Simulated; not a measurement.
# HfSn3, r2SCAN: a self-consistent calculation at fixed positions

Program: an electronic-structure code (development build), plane waves with its own PAW datasets. The cell is a known structure type with other elements put in, at an estimated volume. It was generated, and needn't be a real material.

## Input

Lengths are in Å, energies in eV and positions fractional. Keys for the starting density, mixing and convergence are left out.

```yaml
crystal:
  lattice:
    - [4.55096, 0.0, 0.0]
    - [0.0, 4.55096, 0.0]
    - [0.0, 0.0, 4.55096]
  atoms:
    - { symbol: Hf, position: [0.0, 0.0, 0.0] }
    - { symbol: Sn, position: [0.0, 0.5, 0.5] }
    - { symbol: Sn, position: [0.5, 0.0, 0.5] }
    - { symbol: Sn, position: [0.5, 0.5, 0.0] }
kpoints:
  mp_grid: { grid: [4, 4, 4], shift: [0.0, 0.0, 0.0] }
magnetization:
  spin_polarized: false
scf:
  occupations: { method: fermi_dirac }
  lower_state_search: "off"
hamiltonian:
  pseudopotentials: { kind: paw }
  xc: r2scan
basis:
  ecutwfc: 500
```

## Result

- Free energy: -33848.3933 eV per cell, -8462.0983 eV per atom (its zero depends on the PAW datasets)
- Energy extrapolated to zero smearing: -33848.3529 eV per cell
- Valence electrons: 68
- k-points at the start of the run: 10
- Spin: not polarised

Electrons near each atom are the smooth valence density's integral over a sphere (radii in Å: Hf 1.40, Sn 1.40). The spheres may overlap, only waves up to 11 Å⁻¹ are summed, and the values aren't ionic charges.

| Atom | Electrons |
|---|---|
| Hf 1 | 23.76 |
| Sn 2 | 12.28 |
| Sn 3 | 12.28 |
| Sn 4 | 12.28 |

Long-wave Fourier components of the smooth valence density, as its integral over the cell times exp(-iG·r), in electrons:

| h k l | d, Å | Re | Im |
|---|---|---|---|
| 0 0 1 | 4.551 | 10.6 | 0.00 |
| 0 1 0 | 4.551 | 10.6 | 0.00 |
| 1 0 0 | 4.551 | 10.6 | 0.00 |
| 0 1 1 | 3.218 | 9.37 | 0.00 |
| 0 1 -1 | 3.218 | 9.37 | 0.00 |
| 1 0 1 | 3.218 | 9.37 | 0.00 |
| 1 0 -1 | 3.218 | 9.37 | 0.00 |
| 1 1 0 | 3.218 | 9.37 | 0.00 |
| 1 -1 0 | 3.218 | 9.37 | 0.00 |
| 1 1 1 | 2.627 | 37.3 | 0.00 |
| 1 1 -1 | 2.627 | 37.3 | 0.00 |
| 1 -1 1 | 2.627 | 37.3 | 0.00 |
| 1 -1 -1 | 2.627 | 37.3 | 0.00 |
| 0 0 2 | 2.276 | 32.2 | 0.00 |

This state isn't known to be the ground state.
